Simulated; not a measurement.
# CoGa, r2SCAN: a self-consistent calculation at fixed positions

Program: an electronic-structure code (development build), plane waves with its own PAW datasets. The cell is a known structure type with other elements put in, at an estimated volume. It was generated, and needn't be a real material.

## Input

Lengths are in Å, energies in eV and positions fractional. Keys for the starting density, mixing and convergence are left out.

```yaml
crystal:
  lattice:
    - [2.793807, 0.0, 0.0]
    - [0.0, 2.793807, 0.0]
    - [0.0, 0.0, 3.423975]
  atoms:
    - { symbol: Co, position: [0.0, 0.0, 0.0] }
    - { symbol: Ga, position: [0.5, 0.5, 0.5] }
kpoints:
  mp_grid: { grid: [6, 6, 5], shift: [0.0, 0.0, 0.5] }
magnetization:
  spin_polarized: false
scf:
  occupations: { method: cold, width: 0.1216 }
  lower_state_search: "off"
hamiltonian:
  pseudopotentials: { kind: paw }
  xc: r2scan
basis:
  ecutwfc: 500
```

## Result

- Free energy: -8921.7913 eV per cell, -4460.8956 eV per atom (its zero depends on the PAW datasets)
- Energy extrapolated to zero smearing: -8921.7931 eV per cell
- Valence electrons: 30
- k-points at the start of the run: 30
- Spin: not polarised

Electrons near each atom are the smooth valence density's integral over a sphere (radii in Å: Co 1.39, Ga 1.40). The spheres may overlap, only waves up to 11 Å⁻¹ are summed, and the values aren't ionic charges.

| Atom | Electrons |
|---|---|
| Co 1 | 16.72 |
| Ga 2 | 12.24 |

Long-wave Fourier components of the smooth valence density, as its integral over the cell times exp(-iG·r), in electrons:

| h k l | d, Å | Re | Im |
|---|---|---|---|
| 0 0 1 | 3.424 | 3.76 | 0.00 |
| 0 1 0 | 2.794 | 3.43 | 0.00 |
| 1 0 0 | 2.794 | 3.43 | 0.00 |
| 0 1 1 | 2.165 | 17.6 | 0.00 |
| 0 1 -1 | 2.165 | 17.6 | 0.00 |
| 1 0 1 | 2.165 | 17.6 | 0.00 |
| 1 0 -1 | 2.165 | 17.6 | 0.00 |
| 1 1 0 | 1.976 | 16.3 | 0.00 |
| 1 -1 0 | 1.976 | 16.3 | 0.00 |
| 0 0 2 | 1.712 | 14.4 | 0.00 |
| 1 1 1 | 1.711 | 2.18 | 0.00 |
| 1 1 -1 | 1.711 | 2.18 | 0.00 |
| 1 -1 1 | 1.711 | 2.18 | 0.00 |
| 1 -1 -1 | 1.711 | 2.18 | 0.00 |

This state isn't known to be the ground state.
